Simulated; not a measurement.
# YS2Na, PBE: a self-consistent calculation at fixed positions

Program: an electronic-structure code (development build), plane waves with its own PAW datasets. The cell is a known structure type with other elements put in, at an estimated volume. It was generated, and needn't be a real material.

## Input

Lengths are in Å, energies in eV and positions fractional. Keys for the starting density, mixing and convergence are left out.

```yaml
crystal:
  lattice:
    - [4.032613, 0.0, 0.0]
    - [-2.016307, 3.492347, 0.0]
    - [-2.016307, 1.164116, 6.800275]
  atoms:
    - { symbol: "Y", position: [0.0, 0.0, 0.0] }
    - { symbol: S, position: [0.25723, 0.74277, 0.77169] }
    - { symbol: S, position: [0.74277, 0.25723, 0.22831] }
    - { symbol: Na, position: [0.5, 0.5, 0.5] }
kpoints:
  mp_grid: { grid: [5, 5, 3], shift: [0.0, 0.0, 0.5] }
magnetization:
  spin_polarized: false
scf:
  occupations: { method: fermi_dirac }
  lower_state_search: "off"
hamiltonian:
  pseudopotentials: { kind: paw }
  xc: pbe
basis:
  ecutwfc: 420
```

## Result

- Free energy: -7146.6801 eV per cell, -1786.6700 eV per atom (its zero depends on the PAW datasets)
- Energy extrapolated to zero smearing: -7146.6801 eV per cell
- Valence electrons: 32
- k-points at the start of the run: 24
- Spin: not polarised

Electrons near each atom are the smooth valence density's integral over a sphere (radii in Å: Y 1.40, S 1.32, Na 1.40). The spheres may overlap, only waves up to 11 Å⁻¹ are summed, and the values aren't ionic charges.

| Atom | Electrons |
|---|---|
| Y 1 | 8.77 |
| S 2 | 5.37 |
| S 3 | 5.37 |
| Na 4 | 8.22 |

Long-wave Fourier components of the smooth valence density, as its integral over the cell times exp(-iG·r), in electrons:

| h k l | d, Å | Re | Im |
|---|---|---|---|
| 0 0 1 | 6.800 | 2.28 | 0.00 |
| 0 1 0 | 3.442 | -1.33 | 0.00 |
| 1 0 0 | 3.442 | -1.33 | 0.00 |
| 1 -1 -1 | 3.442 | -1.33 | 0.00 |
| 0 0 2 | 3.400 | 6.64 | 0.00 |
| 0 1 1 | 3.304 | 6.40 | 0.00 |
| 1 0 -1 | 3.304 | 6.40 | 0.00 |
| 1 -1 0 | 3.304 | 6.40 | 0.00 |
| 0 1 -1 | 2.881 | 16.4 | 0.00 |
| 1 0 1 | 2.881 | 16.4 | 0.00 |
| 1 -1 -2 | 2.881 | 16.4 | 0.00 |
| 0 1 2 | 2.653 | -2.79 | 0.00 |
| 1 0 -2 | 2.653 | -2.79 | 0.00 |
| 1 -1 1 | 2.653 | -2.79 | 0.00 |

This state isn't known to be the ground state.
